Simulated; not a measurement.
# Te4CdP2, r2SCAN: a self-consistent calculation at fixed positions

Program: an electronic-structure code (development build), plane waves with its own PAW datasets. The cell is a known structure type with other elements put in, then strained and with its atoms displaced. It was generated, and needn't be a real material.

## Input

Lengths are in Å, energies in eV and positions fractional. Keys for the starting density, mixing and convergence are left out.

```yaml
crystal:
  lattice:
    - [-0.045178, 6.058235, -0.179276]
    - [6.145479, -0.045178, 0.070247]
    - [2.978805, 3.188608, -6.274425]
  atoms:
    - { symbol: Te, position: [0.386568, 0.346105, 0.770827] }
    - { symbol: Te, position: [0.578204, 0.131711, 0.214166] }
    - { symbol: Te, position: [0.871217, 0.903915, 0.741575] }
    - { symbol: Te, position: [0.123113, 0.666742, 0.198183] }
    - { symbol: Cd, position: [0.012367, 0.973971, 0.980775] }
    - { symbol: P, position: [0.781103, 0.246487, 0.44689] }
    - { symbol: P, position: [0.482939, 0.477248, 0.014634] }
kpoints:
  mp_grid: { grid: [4, 3, 3], shift: [0.0, 0.0, 0.5] }
magnetization:
  spin_polarized: false
scf:
  occupations: { method: methfessel_paxton, width: 0.2357 }
  lower_state_search: "off"
hamiltonian:
  pseudopotentials: { kind: paw }
  xc: r2scan
basis:
  ecutwfc: 500
```

## Result

- Free energy: -37761.9259 eV per cell, -5394.5608 eV per atom (its zero depends on the PAW datasets)
- Energy extrapolated to zero smearing: -37761.9280 eV per cell
- Valence electrons: 94
- k-points at the start of the run: 19
- Spin: not polarised

Electrons near each atom are the smooth valence density's integral over a sphere (radii in Å: Te 1.40, Cd 1.40, P 1.39). The spheres may overlap, only waves up to 11 Å⁻¹ are summed, and the values aren't ionic charges.

| Atom | Electrons |
|---|---|
| Te 1 | 14.11 |
| Te 2 | 14.15 |
| Te 3 | 14.14 |
| Te 4 | 14.27 |
| Cd 5 | 19.21 |
| P 6 | 4.09 |
| P 7 | 4.48 |

Long-wave Fourier components of the smooth valence density, as its integral over the cell times exp(-iG·r), in electrons:

| h k l | d, Å | Re | Im |
|---|---|---|---|
| 0 0 1 | 6.211 | 26.5 | 1.58 |
| 1 0 1 | 5.569 | 9.20 | -4.42 |
| 0 1 0 | 5.556 | 19.5 | -2.87 |
| 0 1 1 | 5.459 | 14.9 | 8.62 |
| 1 0 0 | 5.318 | 11.4 | -0.37 |
| 1 -1 0 | 4.341 | 16.2 | -11.2 |
| 1 1 1 | 4.281 | 14.3 | 11.2 |
| 1 -1 1 | 3.659 | 9.01 | 37.0 |
| 1 1 2 | 3.568 | 27.3 | -33.4 |
| 1 0 2 | 3.514 | 14.4 | 1.58 |
| 1 1 0 | 3.483 | 19.6 | 42.8 |
| 0 1 -1 | 3.470 | 8.25 | 1.06 |
| 1 -1 -1 | 3.465 | 18.8 | -47.9 |
| 0 1 2 | 3.399 | 12.6 | 4.06 |

This state isn't known to be the ground state.
